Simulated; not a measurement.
# MnZn3F12K4, r2SCAN: a self-consistent calculation at fixed positions

Program: an electronic-structure code (development build), plane waves with its own PAW datasets. The cell is a crystal's, with a point defect. It was generated, and needn't be a real material.

## Input

Lengths are in Å, energies in eV and positions fractional. Keys for the starting density, mixing and convergence are left out.

```yaml
crystal:
  lattice:
    - [4.01107778, 4.01107778, 0.0]
    - [-4.01107778, 4.01107778, 0.0]
    - [0.0, 0.0, 8.02215557]
  atoms:
    - { symbol: Mn, position: [0.0, 0.0, 0.0], spin: 3.0 }
    - { symbol: Zn, position: [0.0, 0.0, 0.5] }
    - { symbol: Zn, position: [0.5, 0.5, 0.0] }
    - { symbol: Zn, position: [0.5, 0.5, 0.5] }
    - { symbol: F, position: [0.247821633, 0.752178367, 0.0] }
    - { symbol: F, position: [0.25, 0.75, 0.5] }
    - { symbol: F, position: [0.752178367, 0.247821633, 0.0] }
    - { symbol: F, position: [0.75, 0.25, 0.5] }
    - { symbol: F, position: [0.247821633, 0.247821633, 0.0] }
    - { symbol: F, position: [0.25, 0.25, 0.5] }
    - { symbol: F, position: [0.752178367, 0.752178367, 0.0] }
    - { symbol: F, position: [0.75, 0.75, 0.5] }
    - { symbol: F, position: [0.0, 0.0, 0.247821633] }
    - { symbol: F, position: [0.0, 0.0, 0.752178367] }
    - { symbol: F, position: [0.5, 0.5, 0.25] }
    - { symbol: F, position: [0.5, 0.5, 0.75] }
    - { symbol: K, position: [0.5, 0.0, 0.25] }
    - { symbol: K, position: [0.5, 0.0, 0.75] }
    - { symbol: K, position: [0.0, 0.5, 0.25] }
    - { symbol: K, position: [0.0, 0.5, 0.75] }
kpoints:
  mp_grid: { grid: [3, 3, 3], shift: [0.0, 0.0, 0.5] }
magnetization:
  spin_polarized: true
scf:
  occupations: { method: fermi_dirac, width: 0.0895 }
hamiltonian:
  pseudopotentials: { kind: paw }
  xc: r2scan
basis:
  ecutwfc: 500
total_charge: 2
```

## Result

- Free energy: -29801.1413 eV per cell, -1490.0571 eV per atom (its zero depends on the PAW datasets)
- Energy extrapolated to zero smearing: -29801.1032 eV per cell
- Valence electrons: 169
- k-points at the start of the run: 6
- Spin: collinear
- Total spin moment of the cell: about 3.3 μB

Electrons near each atom are the smooth valence density's integral over a sphere (radii in Å: Mn 1.40, Zn 1.40, F 0.96, K 1.40). The spheres may overlap, only waves up to 11 Å⁻¹ are summed, and the values aren't ionic charges. The spin moments are the program's own, from other spheres that don't overlap.

| Atom | Electrons | Spin moment, μB |
|---|---|---|
| Mn 1 | 14.45 | 3.19 |
| Zn 2 | 11.55 | -0.05 |
| Zn 3 | 11.51 | -0.06 |
| Zn 4 | 11.58 | -0.05 |
| F 5 | 6.72 | -0.01 |
| F 6 | 6.73 | -0.02 |
| F 7 | 6.72 | -0.01 |
| F 8 | 6.73 | -0.02 |
| F 9 | 6.72 | -0.01 |
| F 10 | 6.73 | -0.02 |
| F 11 | 6.72 | -0.01 |
| F 12 | 6.73 | -0.02 |
| F 13 | 6.71 | -0.02 |
| F 14 | 6.71 | -0.02 |
| F 15 | 6.74 | -0.04 |
| F 16 | 6.74 | -0.04 |
| K 17 | 7.79 | 0.00 |
| K 18 | 7.79 | 0.00 |
| K 19 | 7.79 | 0.00 |
| K 20 | 7.79 | 0.00 |

Long-wave Fourier components of the smooth valence density, as its integral over the cell times exp(-iG·r), in electrons:

| h k l | d, Å | Re | Im |
|---|---|---|---|
| 0 0 1 | 8.022 | 2.67 | 0.00 |
| 0 1 0 | 5.673 | 2.71 | 0.00 |
| 1 0 0 | 5.673 | 2.71 | 0.00 |
| 0 1 1 | 4.632 | 2.83 | 0.00 |
| 0 1 -1 | 4.632 | 2.83 | 0.00 |
| 1 0 1 | 4.632 | 2.83 | 0.00 |
| 1 0 -1 | 4.632 | 2.83 | 0.00 |
| 0 0 2 | 4.011 | 39.3 | 0.00 |
| 1 1 0 | 4.011 | 39.3 | 0.00 |
| 1 -1 0 | 4.011 | 39.3 | 0.00 |
| 1 1 1 | 3.588 | 2.18 | 0.00 |
| 1 1 -1 | 3.588 | 2.18 | 0.00 |
| 1 -1 1 | 3.588 | 2.18 | 0.00 |
| 1 -1 -1 | 3.588 | 2.18 | 0.00 |

This state isn't known to be the ground state.
